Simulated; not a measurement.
# F6NaYCs2, r2SCAN: a self-consistent calculation at fixed positions

Program: an electronic-structure code (development build), plane waves with its own PAW datasets. The cell is a known structure type with other elements put in, at an estimated volume, with no exact symmetry. It was generated, and needn't be a real material.

## Input

Lengths are in Å, energies in eV and positions fractional. Keys for the starting density, mixing and convergence are left out.

```yaml
crystal:
  lattice:
    - [-0.06001584, 4.56209314, 4.51003138]
    - [4.48269143, -0.07212066, 4.52213619]
    - [4.42774114, 4.51924766, -0.01716938]
  atoms:
    - { symbol: F, position: [0.744324, 0.23219, 0.252234] }
    - { symbol: F, position: [0.216018, 0.760015, 0.269516] }
    - { symbol: F, position: [0.228344, 0.752065, 0.759324] }
    - { symbol: F, position: [0.810494, 0.251832, 0.705297] }
    - { symbol: F, position: [0.223227, 0.226584, 0.793212] }
    - { symbol: F, position: [0.720505, 0.729851, 0.290337] }
    - { symbol: Na, position: [0.476325, 0.501426, 0.495129] }
    - { symbol: "Y", position: [0.992971, 0.040548, 0.980722] }
    - { symbol: Cs, position: [0.244297, 0.250007, 0.265179] }
    - { symbol: Cs, position: [0.721712, 0.742926, 0.760116] }
kpoints:
  mp_grid: { grid: [4, 4, 4], shift: [0.5, 0.0, 0.5] }
magnetization:
  spin_polarized: false
scf:
  occupations: { method: fermi_dirac }
  lower_state_search: "off"
hamiltonian:
  pseudopotentials: { kind: paw }
  xc: r2scan
basis:
  ecutwfc: 500
```

## Result

- Free energy: -21596.0243 eV per cell, -2159.6024 eV per atom (its zero depends on the PAW datasets)
- Energy extrapolated to zero smearing: -21596.0243 eV per cell
- Valence electrons: 80
- k-points at the start of the run: 32
- Spin: not polarised

Electrons near each atom are the smooth valence density's integral over a sphere (radii in Å: F 0.96, Na 1.40, Y 1.40, Cs 1.40). The spheres may overlap, only waves up to 11 Å⁻¹ are summed, and the values aren't ionic charges.

| Atom | Electrons |
|---|---|
| F 1 | 6.76 |
| F 2 | 6.72 |
| F 3 | 6.72 |
| F 4 | 6.75 |
| F 5 | 6.82 |
| F 6 | 6.71 |
| Na 7 | 8.43 |
| Y 8 | 9.26 |
| Cs 9 | 6.70 |
| Cs 10 | 6.69 |

Long-wave Fourier components of the smooth valence density, as the integral over the cell of the density times exp(-iG·r), in electrons:

| h k l | d, Å | Re | Im |
|---|---|---|---|
| 0 1 0 | 5.282 | 0.92 | -1.67 |
| 1 0 0 | 5.264 | 3.81 | -1.15 |
| 0 0 1 | 5.197 | -2.41 | 0.34 |
| 1 1 1 | 5.171 | 2.74 | -1.83 |
| 1 0 1 | 4.575 | 17.0 | 1.88 |
| 1 1 0 | 4.525 | 17.1 | -5.62 |
| 0 1 1 | 4.484 | 16.8 | -1.47 |
| 1 -1 0 | 3.244 | 8.23 | 3.90 |
| 0 1 -1 | 3.228 | 8.52 | -3.88 |
| 2 1 1 | 3.207 | 8.19 | 3.77 |
| 1 0 -1 | 3.187 | 7.16 | -6.34 |
| 1 2 1 | 3.183 | 7.51 | -5.11 |
| 1 1 2 | 3.163 | 7.25 | -2.21 |
| 1 -1 1 | 2.775 | -2.30 | 0.65 |

This state isn't known to be the ground state.
